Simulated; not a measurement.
# P4Pd4Sr2, r2SCAN: a self-consistent calculation at fixed positions

Program: an electronic-structure code (development build), plane waves with its own PAW datasets. The cell is strained, with displaced atoms. It was generated, and needn't be a real material.

## Input

Lengths are in Å, energies in eV and positions fractional. Keys for the starting density, mixing and convergence are left out.

```yaml
crystal:
  lattice:
    - [-2.092448, 2.107056, 4.827427]
    - [4.202284, 0.005624, 0.005133]
    - [2.103697, 6.382088, -4.849101]
  atoms:
    - { symbol: P, position: [0.069897, 0.38139, 0.302092] }
    - { symbol: P, position: [0.58156, 0.383177, 0.803296] }
    - { symbol: P, position: [0.416207, 0.607593, 0.191992] }
    - { symbol: P, position: [0.911229, 0.616361, 0.691421] }
    - { symbol: Pd, position: [0.114433, 0.240581, 0.613318] }
    - { symbol: Pd, position: [0.633358, 0.24571, 0.128918] }
    - { symbol: Pd, position: [0.374472, 0.75473, 0.873669] }
    - { symbol: Pd, position: [0.87952, 0.755112, 0.373589] }
    - { symbol: Sr, position: [0.001904, 0.010292, 0.990144] }
    - { symbol: Sr, position: [0.50304, 0.011562, 0.502251] }
kpoints:
  mp_grid: { grid: [4, 5, 3], shift: [0.5, 0.5, 0.5] }
magnetization:
  spin_polarized: false
scf:
  occupations: { method: fermi_dirac }
  lower_state_search: "off"
hamiltonian:
  pseudopotentials: { kind: paw }
  xc: r2scan
basis:
  ecutwfc: 500
```

## Result

- Free energy: -38098.8867 eV per cell, -3809.8887 eV per atom (its zero depends on the PAW datasets)
- Energy extrapolated to zero smearing: -38098.8315 eV per cell
- Valence electrons: 112
- k-points at the start of the run: 30
- Spin: not polarised

Electrons near each atom are the smooth valence density's integral over a sphere (radii in Å: P 1.39, Pd 1.40, Sr 1.40). The spheres may overlap, only waves up to 11 Å⁻¹ are summed, and the values aren't ionic charges.

| Atom | Electrons |
|---|---|
| P 1 | 4.95 |
| P 2 | 4.89 |
| P 3 | 4.83 |
| P 4 | 4.92 |
| Pd 5 | 17.50 |
| Pd 6 | 17.51 |
| Pd 7 | 17.48 |
| Pd 8 | 17.52 |
| Sr 9 | 8.14 |
| Sr 10 | 8.15 |

Long-wave Fourier components of the smooth valence density, as the integral over the cell of the density times exp(-iG·r), in electrons:

| h k l | d, Å | Re | Im |
|---|---|---|---|
| 0 0 1 | 7.788 | -1.12 | -0.55 |
| 1 0 0 | 5.122 | 1.68 | 1.33 |
| 1 0 -1 | 4.835 | -44.0 | 0.64 |
| 0 0 2 | 3.894 | 4.52 | 0.43 |
| 1 0 1 | 3.879 | 2.84 | -0.48 |
| 0 1 0 | 3.858 | 5.89 | -0.95 |
| 1 -1 -1 | 3.851 | 1.70 | 0.43 |
| 0 1 1 | 3.700 | -1.50 | 1.65 |
| 1 -1 0 | 3.690 | -1.02 | 0.44 |
| 1 0 -2 | 3.527 | 0.34 | -2.02 |
| 0 1 -1 | 3.256 | 0.56 | 0.20 |
| 1 -1 -2 | 3.255 | 0.74 | 0.62 |
| 0 1 2 | 2.990 | -30.3 | -1.62 |
| 1 -1 1 | 2.982 | -30.4 | 0.58 |

This state isn't known to be the ground state.
